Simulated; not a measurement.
# Cd2Pd6O8, PBE: a self-consistent calculation at fixed positions

Program: an electronic-structure code (development build), plane waves with its own PAW datasets. The cell is strained, with displaced atoms. It was generated, and needn't be a real material.

## Input

Lengths are in Å, energies in eV and positions fractional. Keys for the starting density, mixing and convergence are left out.

```yaml
crystal:
  lattice:
    - [5.675298, 0.107879, -0.177821]
    - [0.107879, 5.930585, -0.086776]
    - [-0.177821, -0.086776, 5.763248]
  atoms:
    - { symbol: Cd, position: [0.997827, 0.000248, 0.005181] }
    - { symbol: Cd, position: [0.494064, 0.505842, 0.497794] }
    - { symbol: Pd, position: [0.258385, 0.004256, 0.504263] }
    - { symbol: Pd, position: [0.506331, 0.756365, 0.994899] }
    - { symbol: Pd, position: [0.754201, 0.002456, 0.494905] }
    - { symbol: Pd, position: [0.505666, 0.241138, 0.995248] }
    - { symbol: Pd, position: [0.001081, 0.4967, 0.750735] }
    - { symbol: Pd, position: [0.997845, 0.506299, 0.242653] }
    - { symbol: O, position: [0.259512, 0.251658, 0.249741] }
    - { symbol: O, position: [0.249593, 0.760355, 0.755756] }
    - { symbol: O, position: [0.740172, 0.755236, 0.250369] }
    - { symbol: O, position: [0.757832, 0.252597, 0.744174] }
    - { symbol: O, position: [0.743275, 0.751478, 0.759121] }
    - { symbol: O, position: [0.745712, 0.265295, 0.251871] }
    - { symbol: O, position: [0.251656, 0.255935, 0.751793] }
    - { symbol: O, position: [0.253821, 0.752355, 0.25748] }
kpoints:
  mp_grid: { grid: [3, 3, 3], shift: [0.0, 0.5, 0.0] }
magnetization:
  spin_polarized: false
scf:
  occupations: { method: fermi_dirac }
  lower_state_search: "off"
hamiltonian:
  pseudopotentials: { kind: paw }
  xc: pbe
basis:
  ecutwfc: 420
```

## Result

- Free energy: -62874.4705 eV per cell, -3929.6544 eV per atom (its zero depends on the PAW datasets)
- Energy extrapolated to zero smearing: -62874.4187 eV per cell
- Valence electrons: 196
- k-points at the start of the run: 14
- Spin: not polarised

Electrons near each atom are the smooth valence density's integral over a sphere (radii in Å: Cd 1.40, Pd 1.40, O 0.95). The spheres may overlap, only waves up to 11 Å⁻¹ are summed, and the values aren't ionic charges.

| Atom | Electrons |
|---|---|
| Cd 1 | 18.52 |
| Cd 2 | 18.55 |
| Pd 3 | 17.48 |
| Pd 4 | 17.79 |
| Pd 5 | 17.45 |
| Pd 6 | 17.65 |
| Pd 7 | 17.52 |
| Pd 8 | 17.46 |
| O 9 | 5.60 |
| O 10 | 5.64 |
| O 11 | 5.70 |
| O 12 | 5.62 |
| O 13 | 5.63 |
| O 14 | 5.64 |
| O 15 | 5.69 |
| O 16 | 5.61 |

Long-wave Fourier components of the smooth valence density, as its integral over the cell times exp(-iG·r), in electrons:

| h k l | d, Å | Re | Im |
|---|---|---|---|
| 0 1 0 | 5.926 | 1.32 | 0.28 |
| 0 0 1 | 5.753 | 0.82 | 0.07 |
| 1 0 0 | 5.664 | -1.33 | 0.87 |
| 0 1 -1 | 4.187 | 3.41 | 0.36 |
| 1 1 0 | 4.170 | 1.67 | -0.46 |
| 1 0 -1 | 4.166 | 3.61 | 2.19 |
| 0 1 1 | 4.071 | 5.09 | 0.48 |
| 1 -1 0 | 4.023 | 2.12 | 0.97 |
| 1 0 1 | 3.918 | 5.72 | 1.54 |
| 1 1 -1 | 3.485 | -3.60 | 0.99 |
| 1 -1 -1 | 3.336 | -0.18 | -0.08 |
| 1 1 1 | 3.277 | -0.55 | -0.56 |
| 1 -1 1 | 3.260 | -1.76 | -1.55 |
| 0 2 0 | 2.963 | 15.1 | -0.32 |

This state isn't known to be the ground state.
